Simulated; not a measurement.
# Mn2Zn2Mg2, r2SCAN: a self-consistent calculation at fixed positions

Program: an electronic-structure code (development build), plane waves with its own PAW datasets. The cell is a known structure type with other elements put in, at an estimated volume. It was generated, and needn't be a real material.

## Input

Lengths are in Å, energies in eV and positions fractional. Keys for the starting density, mixing and convergence are left out.

```yaml
crystal:
  lattice:
    - [3.847086, 0.0, 0.0]
    - [0.0, 3.847086, 0.0]
    - [0.0, 0.0, 6.349145]
  atoms:
    - { symbol: Mn, position: [0.75, 0.25, 0.5] }
    - { symbol: Mn, position: [0.25, 0.75, 0.5] }
    - { symbol: Zn, position: [0.25, 0.25, 0.7483] }
    - { symbol: Zn, position: [0.75, 0.75, 0.2517] }
    - { symbol: Mg, position: [0.25, 0.25, 0.1623] }
    - { symbol: Mg, position: [0.75, 0.75, 0.8377] }
kpoints:
  mp_grid: { grid: [5, 5, 3], shift: [0.0, 0.0, 0.5] }
magnetization:
  spin_polarized: false
scf:
  occupations: { method: fermi_dirac, width: 0.0645 }
  lower_state_search: "off"
hamiltonian:
  pseudopotentials: { kind: paw }
  xc: r2scan
basis:
  ecutwfc: 500
```

## Result

- Free energy: -18309.0114 eV per cell, -3051.5019 eV per atom (its zero depends on the PAW datasets)
- Energy extrapolated to zero smearing: -18308.9479 eV per cell
- Valence electrons: 74
- k-points at the start of the run: 12
- Spin: not polarised

Electrons near each atom are the smooth valence density's integral over a sphere (radii in Å: Mn 1.40, Zn 1.40, Mg 1.40). The spheres may overlap, only waves up to 11 Å⁻¹ are summed, and the values aren't ionic charges.

| Atom | Electrons |
|---|---|
| Mn 1 | 14.54 |
| Mn 2 | 14.54 |
| Zn 3 | 11.60 |
| Zn 4 | 11.60 |
| Mg 5 | 9.03 |
| Mg 6 | 9.03 |

Long-wave Fourier components of the smooth valence density, as its integral over the cell times exp(-iG·r), in electrons:

| h k l | d, Å | Re | Im |
|---|---|---|---|
| 0 0 1 | 6.349 | -18.2 | 0.00 |
| 0 1 1 | 3.290 | 5.16 | 0.00 |
| 0 1 -1 | 3.290 | -5.16 | 0.00 |
| 1 0 1 | 3.290 | 5.16 | 0.00 |
| 1 0 -1 | 3.290 | -5.16 | 0.00 |
| 0 0 2 | 3.175 | -2.61 | 0.00 |
| 1 1 0 | 2.720 | -9.95 | 0.00 |
| 1 -1 0 | 2.720 | 9.95 | 0.00 |
| 1 1 1 | 2.501 | -24.9 | 0.00 |
| 1 1 -1 | 2.501 | -24.9 | 0.00 |
| 1 -1 1 | 2.501 | 24.9 | 0.00 |
| 1 -1 -1 | 2.501 | 24.9 | 0.00 |
| 0 1 2 | 2.449 | -11.7 | 0.00 |
| 0 1 -2 | 2.449 | 11.7 | 0.00 |

This state isn't known to be the ground state.
